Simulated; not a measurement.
# OH2, CAM-B3LYP: a self-consistent calculation at fixed positions

Program: an electronic-structure code (development build), plane waves with its own PAW datasets. The system is an isolated atom, molecule or cluster in a periodic box.

## Input

Lengths are in Å, energies in eV and positions fractional. Keys for the starting density, mixing and convergence are left out.

```yaml
crystal:
  lattice:
    - [9.083716, 0.0, 0.0]
    - [0.0, 9.142239, 0.0]
    - [0.0, 0.0, 9.54434]
  atoms:
    - { symbol: O, position: [0.460646798, 0.471493549, 0.513926129] }
    - { symbol: H, position: [0.490067586, 0.542301996, 0.561584734] }
    - { symbol: H, position: [0.539353202, 0.457698004, 0.438415266] }
kpoints:
  mp_grid: { grid: [1, 1, 1], shift: [0, 0, 0] }
magnetization:
  spin_polarized: false
scf:
  occupations: { method: fermi_dirac, width: 0.0226 }
hamiltonian:
  pseudopotentials: { kind: paw }
  xc: cam_b3lyp
basis:
  ecutwfc: 420
```

## Result

- Free energy: -600.1733 eV per cell, -200.0578 eV per atom (its zero depends on the PAW datasets)
- Valence electrons: 8
- k-points at the start of the run: 1
- Spin: not polarised

Electrons near each atom are the smooth valence density's integral over a sphere (radii in Å: O 0.95, H 0.66). The spheres may overlap, only waves up to 11 Å⁻¹ are summed, and the values aren't ionic charges.

| Atom | Electrons |
|---|---|
| O 1 | 6.05 |
| H 2 | 1.48 |
| H 3 | 0.91 |

Long-wave Fourier components of the smooth valence density, as its integral over the cell times exp(-iG·r), in electrons:

| h k l | d, Å | Re | Im |
|---|---|---|---|
| 0 0 1 | 9.544 | -7.59 | 0.55 |
| 0 1 0 | 9.142 | -7.52 | -1.15 |
| 1 0 0 | 9.084 | -7.44 | -1.45 |
| 0 1 1 | 6.602 | 7.15 | 0.57 |
| 0 1 -1 | 6.602 | 7.11 | 1.61 |
| 1 0 1 | 6.580 | 7.23 | 0.87 |
| 1 0 -1 | 6.580 | 6.89 | 1.92 |
| 1 1 0 | 6.444 | 6.78 | 2.43 |
| 1 -1 0 | 6.444 | 7.21 | 0.31 |
| 1 1 1 | 5.341 | -6.62 | -1.87 |
| 1 1 -1 | 5.341 | -6.26 | -2.79 |
| 1 -1 1 | 5.341 | -7.00 | 0.22 |
| 1 -1 -1 | 5.341 | -6.70 | -0.83 |
| 0 0 2 | 4.772 | 6.49 | -0.99 |

This state isn't known to be the ground state.
